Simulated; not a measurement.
# F4Cu4O4H4, PBE +U: a self-consistent calculation at fixed positions

Program: an electronic-structure code (development build), plane waves with its own PAW datasets. The cell is strained, with displaced atoms. It was generated, and needn't be a real material.

## Input

Lengths are in Å, energies in eV and positions fractional. Keys for the starting density, mixing and convergence are left out.

```yaml
crystal:
  lattice:
    - [5.464406, -0.027539, -0.01689]
    - [-0.033123, 6.335795, 0.069599]
    - [-2.050165, 0.061279, 4.626688]
  atoms:
    - { symbol: F, position: [0.37338, 0.384096, 0.742833] }
    - { symbol: F, position: [0.131194, 0.886677, 0.262431] }
    - { symbol: F, position: [0.630013, 0.614183, 0.261835] }
    - { symbol: F, position: [0.873552, 0.117712, 0.73766] }
    - { symbol: Cu, position: [0.256997, 0.121434, 0.992321] }
    - { symbol: Cu, position: [0.238617, 0.625202, 0.003063] }
    - { symbol: Cu, position: [0.741777, 0.879559, 0.007921] }
    - { symbol: Cu, position: [0.756834, 0.376764, 0.990178] }
    - { symbol: O, position: [0.163807, 0.360809, 0.180488] }
    - { symbol: O, position: [0.344772, 0.863116, 0.825574] }
    - { symbol: O, position: [0.83894, 0.635295, 0.818382] }
    - { symbol: O, position: [0.661385, 0.134611, 0.180541] }
    - { symbol: H, position: [0.212634, 0.366029, 0.385296] }
    - { symbol: H, position: [0.291819, 0.867733, 0.615116] }
    - { symbol: H, position: [0.790134, 0.630448, 0.619332] }
    - { symbol: H, position: [0.707566, 0.131316, 0.38124] }
kpoints:
  mp_grid: { grid: [4, 3, 4], shift: [0.5, 0.0, 0.0] }
magnetization:
  spin_polarized: true
scf:
  occupations: { method: fermi_dirac, width: 0.0756 }
hamiltonian:
  pseudopotentials: { kind: paw }
  xc: pbe
  hubbard:
    projectors: all-electron-ortho-atomic
    sites: [{ species: Cu, l: d, u_eff: 2.09 }]
basis:
  ecutwfc: 420
```

## Result

- Free energy: -32062.5149 eV per cell, -2003.9072 eV per atom (its zero depends on the PAW datasets)
- Energy extrapolated to zero smearing: -32062.5148 eV per cell
- Valence electrons: 132
- k-points at the start of the run: 24
- Spin: collinear
- Total spin moment of the cell: about 0.0 μB

Electrons near each atom are the smooth valence density's integral over a sphere (radii in Å: F 0.96, Cu 1.40, O 0.95, H 0.66). The spheres may overlap, only waves up to 11 Å⁻¹ are summed, and the values aren't ionic charges. The spin moments are the program's own, from other spheres that don't overlap.

| Atom | Electrons | Spin moment, μB |
|---|---|---|
| F 1 | 6.70 | 0.06 |
| F 2 | 6.69 | -0.05 |
| F 3 | 6.69 | 0.06 |
| F 4 | 6.70 | -0.05 |
| Cu 5 | 18.78 | -0.67 |
| Cu 6 | 18.81 | 0.66 |
| Cu 7 | 18.75 | -0.66 |
| Cu 8 | 18.82 | 0.66 |
| O 9 | 5.88 | 0.04 |
| O 10 | 5.87 | -0.04 |
| O 11 | 5.91 | 0.04 |
| O 12 | 5.90 | -0.04 |
| H 13 | 1.08 | 0.00 |
| H 14 | 1.02 | 0.00 |
| H 15 | 1.16 | 0.00 |
| H 16 | 1.13 | 0.00 |

Long-wave Fourier components of the smooth valence density, as its integral over the cell times exp(-iG·r), in electrons:

| h k l | d, Å | Re | Im |
|---|---|---|---|
| 0 1 0 | 6.334 | 0.55 | -0.17 |
| 1 0 0 | 4.989 | 0.02 | 0.06 |
| 0 0 1 | 4.620 | 71.6 | 0.60 |
| 1 0 -1 | 4.401 | -0.08 | -0.33 |
| 1 -1 0 | 3.920 | 2.46 | -0.34 |
| 1 1 0 | 3.918 | 3.09 | -0.27 |
| 0 1 1 | 3.772 | 3.43 | -0.72 |
| 0 1 -1 | 3.694 | -2.54 | 0.87 |
| 1 -1 -1 | 3.651 | -6.27 | 0.37 |
| 1 1 -1 | 3.578 | -5.53 | -0.21 |
| 0 2 0 | 3.167 | 1.69 | -0.11 |
| 1 0 1 | 2.858 | 0.01 | -0.17 |
| 2 0 -1 | 2.704 | -21.4 | -1.03 |
| 1 -2 0 | 2.674 | 24.2 | 1.59 |

This state isn't known to be the ground state.
